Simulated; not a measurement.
# Fe2Al2Ge2, a composed functional: a self-consistent calculation at fixed positions

Program: an electronic-structure code (development build), plane waves with its own PAW datasets. The cell is a known structure type with other elements put in, then strained and with its atoms displaced. It was generated, and needn't be a real material.

## Input

Lengths are in Å, energies in eV and positions fractional. Keys for the starting density, mixing and convergence are left out.

```yaml
crystal:
  lattice:
    - [3.93852, -0.010572, -0.01789]
    - [-0.010572, 3.894377, -0.0392]
    - [-0.027118, -0.059421, 5.754353]
  atoms:
    - { symbol: Fe, position: [0.052933, 0.981373, 0.033652] }
    - { symbol: Fe, position: [0.499377, 0.500836, 0.032109] }
    - { symbol: Al, position: [0.473946, 0.018439, 0.710062] }
    - { symbol: Al, position: [0.009401, 0.499471, 0.292016] }
    - { symbol: Ge, position: [0.514776, 0.990932, 0.269679] }
    - { symbol: Ge, position: [0.041364, 0.517892, 0.717731] }
kpoints:
  mp_grid: { grid: [5, 5, 3], shift: [0.5, 0.0, 0.5] }
magnetization:
  spin_polarized: false
scf:
  occupations: { method: fermi_dirac }
  lower_state_search: "off"
hamiltonian:
  pseudopotentials: { kind: paw }
  xc: { exchange: r2scan, correlation: pbe }
basis:
  ecutwfc: 500
```

## Result

- Free energy: -18655.2528 eV per cell, -3109.2088 eV per atom (its zero depends on the PAW datasets)
- Energy extrapolated to zero smearing: -18655.1654 eV per cell
- Valence electrons: 66
- k-points at the start of the run: 38
- Spin: not polarised

Electrons near each atom are the smooth valence density's integral over a sphere (radii in Å: Fe 1.40, Al 1.40, Ge 1.40). The spheres may overlap, only waves up to 11 Å⁻¹ are summed, and the values aren't ionic charges.

| Atom | Electrons |
|---|---|
| Fe 1 | 16.11 |
| Fe 2 | 16.07 |
| Al 3 | 2.21 |
| Al 4 | 2.40 |
| Ge 5 | 13.46 |
| Ge 6 | 13.17 |

Long-wave Fourier components of the smooth valence density, as its integral over the cell times exp(-iG·r), in electrons:

| h k l | d, Å | Re | Im |
|---|---|---|---|
| 0 0 1 | 5.753 | 23.4 | -6.15 |
| 1 0 0 | 3.938 | -1.02 | -6.44 |
| 0 1 0 | 3.894 | -0.06 | 3.33 |
| 1 0 -1 | 3.264 | -4.12 | -21.8 |
| 0 1 -1 | 3.256 | 0.81 | 19.9 |
| 1 0 1 | 3.236 | 1.32 | 14.8 |
| 0 1 1 | 3.195 | 0.52 | -17.4 |
| 0 0 2 | 2.877 | 2.00 | -10.5 |
| 1 -1 0 | 2.777 | 1.84 | -2.04 |
| 1 1 0 | 2.761 | 3.11 | 1.33 |
| 1 1 -1 | 2.510 | 25.8 | 0.61 |
| 1 -1 1 | 2.509 | 21.1 | -8.56 |
| 1 -1 -1 | 2.493 | 22.6 | -0.83 |
| 1 1 1 | 2.469 | 19.1 | -6.22 |

This state isn't known to be the ground state.
